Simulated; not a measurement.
# Nd2Pd3Au, PBE: a self-consistent calculation at fixed positions

Program: an electronic-structure code (development build), plane waves with its own PAW datasets. The cell is a crystal's, with a point defect. It was generated, and needn't be a real material.

## Input

Lengths are in Å, energies in eV and positions fractional. Keys for the starting density, mixing and convergence are left out.

```yaml
crystal:
  lattice:
    - [0.085317, 3.745561, 3.775676]
    - [3.785321, 0.019449, 3.841544]
    - [3.808961, 3.835069, -0.004191]
  atoms:
    - { symbol: Nd, position: [0.994145, 0.039686, 0.999122] }
    - { symbol: Nd, position: [0.288484, 0.229017, 0.253265] }
    - { symbol: Pd, position: [0.645559, 0.560233, 0.626029] }
    - { symbol: Au, position: [0.127926, 0.607749, 0.610442] }
    - { symbol: Pd, position: [0.556845, 0.643892, 0.138578] }
    - { symbol: Pd, position: [0.57092, 0.14073, 0.626957] }
kpoints:
  mp_grid: { grid: [4, 4, 4], shift: [0.0, 0.5, 0.5] }
magnetization:
  spin_polarized: false
scf:
  occupations: { method: fermi_dirac }
  lower_state_search: "off"
hamiltonian:
  pseudopotentials: { kind: paw }
  xc: pbe
basis:
  ecutwfc: 420
```

## Result

- Free energy: -48729.2391 eV per cell, -8121.5399 eV per atom (its zero depends on the PAW datasets)
- Energy extrapolated to zero smearing: -48728.6987 eV per cell
- Valence electrons: 101
- k-points at the start of the run: 32
- Spin: not polarised

Electrons near each atom are the smooth valence density's integral over a sphere (radii in Å: Nd 1.40, Pd 1.40, Au 1.40). The spheres may overlap, only waves up to 11 Å⁻¹ are summed, and the values aren't ionic charges.

| Atom | Electrons |
|---|---|
| Nd 1 | 11.75 |
| Nd 2 | 11.75 |
| Pd 3 | 17.54 |
| Au 4 | 18.28 |
| Pd 5 | 17.62 |
| Pd 6 | 17.68 |

Long-wave Fourier components of the smooth valence density, as its integral over the cell times exp(-iG·r), in electrons:

| h k l | d, Å | Re | Im |
|---|---|---|---|
| 0 0 1 | 4.412 | -13.2 | 9.82 |
| 1 1 1 | 4.406 | -6.22 | -16.9 |
| 0 1 0 | 4.374 | -14.5 | 3.20 |
| 1 0 0 | 4.274 | -18.0 | 3.33 |
| 1 1 0 | 3.810 | 3.22 | 0.15 |
| 1 0 1 | 3.779 | -2.80 | 2.88 |
| 0 1 1 | 3.753 | 12.1 | -2.29 |
| 0 1 -1 | 2.709 | 10.1 | 5.19 |
| 1 1 2 | 2.703 | 10.9 | -1.13 |
| 1 2 1 | 2.696 | 12.6 | -6.45 |
| 2 1 1 | 2.658 | 6.97 | 5.88 |
| 1 0 -1 | 2.651 | 11.6 | -2.74 |
| 1 -1 0 | 2.625 | 8.35 | -3.48 |
| 1 2 0 | 2.309 | 10.3 | 18.7 |

This state isn't known to be the ground state.
